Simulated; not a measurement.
# Ce2Sn2Au2, a composed functional: a self-consistent calculation at fixed positions

Program: an electronic-structure code (development build), plane waves with its own PAW datasets. The cell is strained, with displaced atoms. It was generated, and needn't be a real material.

## Input

Lengths are in Å, energies in eV and positions fractional. Keys for the starting density, mixing and convergence are left out.

```yaml
crystal:
  lattice:
    - [2.35641, 4.075912, 0.00995]
    - [-2.338254, 4.065429, -0.011362]
    - [0.034788, -0.001331, 7.666883]
  atoms:
    - { symbol: Ce, position: [0.038652, 0.980863, 0.005279] }
    - { symbol: Ce, position: [0.033745, 0.00135, 0.528543] }
    - { symbol: Sn, position: [0.67286, 0.663146, 0.808455] }
    - { symbol: Sn, position: [0.342532, 0.296056, 0.289723] }
    - { symbol: Au, position: [0.678738, 0.662702, 0.223455] }
    - { symbol: Au, position: [0.378317, 0.293704, 0.736518] }
kpoints:
  mp_grid: { grid: [5, 5, 3], shift: [0.0, 0.0, 0.5] }
magnetization:
  spin_polarized: false
scf:
  occupations: { method: fermi_dirac }
  lower_state_search: "off"
hamiltonian:
  pseudopotentials: { kind: paw }
  xc: { exchange: pbe, correlation: lyp }
basis:
  ecutwfc: 420
```

## Result

- Free energy: -51453.4262 eV per cell, -8575.5710 eV per atom (its zero depends on the PAW datasets)
- Energy extrapolated to zero smearing: -51453.1492 eV per cell
- Valence electrons: 90
- k-points at the start of the run: 38
- Spin: not polarised

Electrons near each atom are the smooth valence density's integral over a sphere (radii in Å: Ce 1.40, Sn 1.40, Au 1.40). The spheres may overlap, only waves up to 11 Å⁻¹ are summed, and the values aren't ionic charges.

| Atom | Electrons |
|---|---|
| Ce 1 | 9.39 |
| Ce 2 | 9.35 |
| Sn 3 | 12.53 |
| Sn 4 | 12.46 |
| Au 5 | 17.98 |
| Au 6 | 18.00 |

Long-wave Fourier components of the smooth valence density, as the integral over the cell of the density times exp(-iG·r), in electrons:

| h k l | d, Å | Re | Im |
|---|---|---|---|
| 0 0 1 | 7.667 | 3.02 | 1.19 |
| 1 0 0 | 4.075 | -13.7 | 0.40 |
| 1 1 0 | 4.071 | -13.0 | -2.70 |
| 0 1 0 | 4.059 | -6.04 | -1.89 |
| 0 0 2 | 3.833 | -30.5 | 1.67 |
| 1 0 1 | 3.610 | 5.66 | 5.46 |
| 0 1 -1 | 3.599 | -9.92 | 6.74 |
| 1 1 -1 | 3.596 | 7.57 | -10.2 |
| 1 1 1 | 3.595 | -8.96 | -3.93 |
| 1 0 -1 | 3.587 | -6.40 | 9.72 |
| 0 1 1 | 3.575 | 6.11 | 11.1 |
| 1 0 2 | 2.803 | 26.3 | -6.25 |
| 0 1 -2 | 2.798 | 20.5 | 6.64 |
| 1 1 -2 | 2.791 | 25.6 | 1.45 |

This state isn't known to be the ground state. Spin polarisation was switched off, and a magnetic state may lie much lower.
